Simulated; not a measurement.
# Er4P8Cu3Ag, r2SCAN: a self-consistent calculation at fixed positions

Program: an electronic-structure code (development build), plane waves with its own PAW datasets. The cell is a crystal's, with a point defect. It was generated, and needn't be a real material.

## Input

Lengths are in Å, energies in eV and positions fractional. Keys for the starting density, mixing and convergence are left out.

```yaml
crystal:
  lattice:
    - [3.719181, -0.123534, 0.05479]
    - [-0.635983, 19.303277, -0.220283]
    - [0.048826, -0.042491, 3.731225]
  atoms:
    - { symbol: Er, position: [0.226794, 0.114933, 0.773327] }
    - { symbol: Er, position: [0.270496, 0.617576, 0.73672] }
    - { symbol: Er, position: [0.782065, 0.879111, 0.251676] }
    - { symbol: Er, position: [0.768673, 0.382539, 0.217422] }
    - { symbol: P, position: [0.298258, 0.996864, 0.237139] }
    - { symbol: P, position: [0.211506, 0.498686, 0.259155] }
    - { symbol: P, position: [0.715784, 0.008991, 0.761827] }
    - { symbol: P, position: [0.808712, 0.500206, 0.733492] }
    - { symbol: Cu, position: [0.257089, 0.247236, 0.253976] }
    - { symbol: Cu, position: [0.281161, 0.750513, 0.252202] }
    - { symbol: Cu, position: [0.737588, 0.752544, 0.766787] }
    - { symbol: Ag, position: [0.730268, 0.247845, 0.744263] }
    - { symbol: P, position: [0.247298, 0.333052, 0.749921] }
    - { symbol: P, position: [0.254434, 0.829082, 0.73914] }
    - { symbol: P, position: [0.770775, 0.671906, 0.214152] }
    - { symbol: P, position: [0.710068, 0.167597, 0.250911] }
kpoints:
  mp_grid: { grid: [5, 1, 5], shift: [0.0, 0.0, 0.0] }
magnetization:
  spin_polarized: false
scf:
  occupations: { method: fermi_dirac }
  lower_state_search: standard
hamiltonian:
  pseudopotentials: { kind: paw }
  xc: r2scan
basis:
  ecutwfc: 500
```

## Result

- Free energy: -81970.2922 eV per cell, -5123.1433 eV per atom (its zero depends on the PAW datasets)
- Energy extrapolated to zero smearing: -81969.5785 eV per cell
- Valence electrons: 204
- k-points at the start of the run: 13
- Spin: not polarised

Electrons near each atom are the smooth valence density's integral over a sphere (radii in Å: Er 1.40, P 1.39, Cu 1.40, Ag 1.40). The spheres may overlap, only waves up to 11 Å⁻¹ are summed, and the values aren't ionic charges.

| Atom | Electrons |
|---|---|
| Er 1 | 20.14 |
| Er 2 | 20.07 |
| Er 3 | 20.07 |
| Er 4 | 20.12 |
| P 5 | 4.52 |
| P 6 | 4.59 |
| P 7 | 4.55 |
| P 8 | 4.57 |
| Cu 9 | 18.93 |
| Cu 10 | 18.96 |
| Cu 11 | 18.96 |
| Ag 12 | 18.61 |
| P 13 | 4.83 |
| P 14 | 4.84 |
| P 15 | 4.80 |
| P 16 | 4.92 |

Long-wave Fourier components of the smooth valence density, as its integral over the cell times exp(-iG·r), in electrons:

| h k l | d, Å | Re | Im |
|---|---|---|---|
| 0 1 0 | 19.268 | 0.87 | 0.59 |
| 0 2 0 | 9.634 | -57.3 | -0.51 |
| 0 3 0 | 6.423 | -2.91 | -3.16 |
| 0 4 0 | 4.817 | 2.30 | -2.24 |
| 0 5 0 | 3.854 | 4.14 | -1.41 |
| 0 0 1 | 3.729 | 5.17 | -1.37 |
| 1 0 0 | 3.712 | -1.46 | -1.62 |
| 1 -1 0 | 3.690 | 2.44 | 2.85 |
| 0 1 -1 | 3.676 | 1.72 | -2.20 |
| 0 1 1 | 3.647 | -0.43 | -2.06 |
| 1 1 0 | 3.602 | -0.75 | -3.30 |
| 1 -2 0 | 3.543 | 62.3 | -4.92 |
| 0 2 -1 | 3.503 | -54.8 | -1.33 |
| 0 2 1 | 3.453 | 53.8 | 4.43 |

This state isn't known to be the ground state.
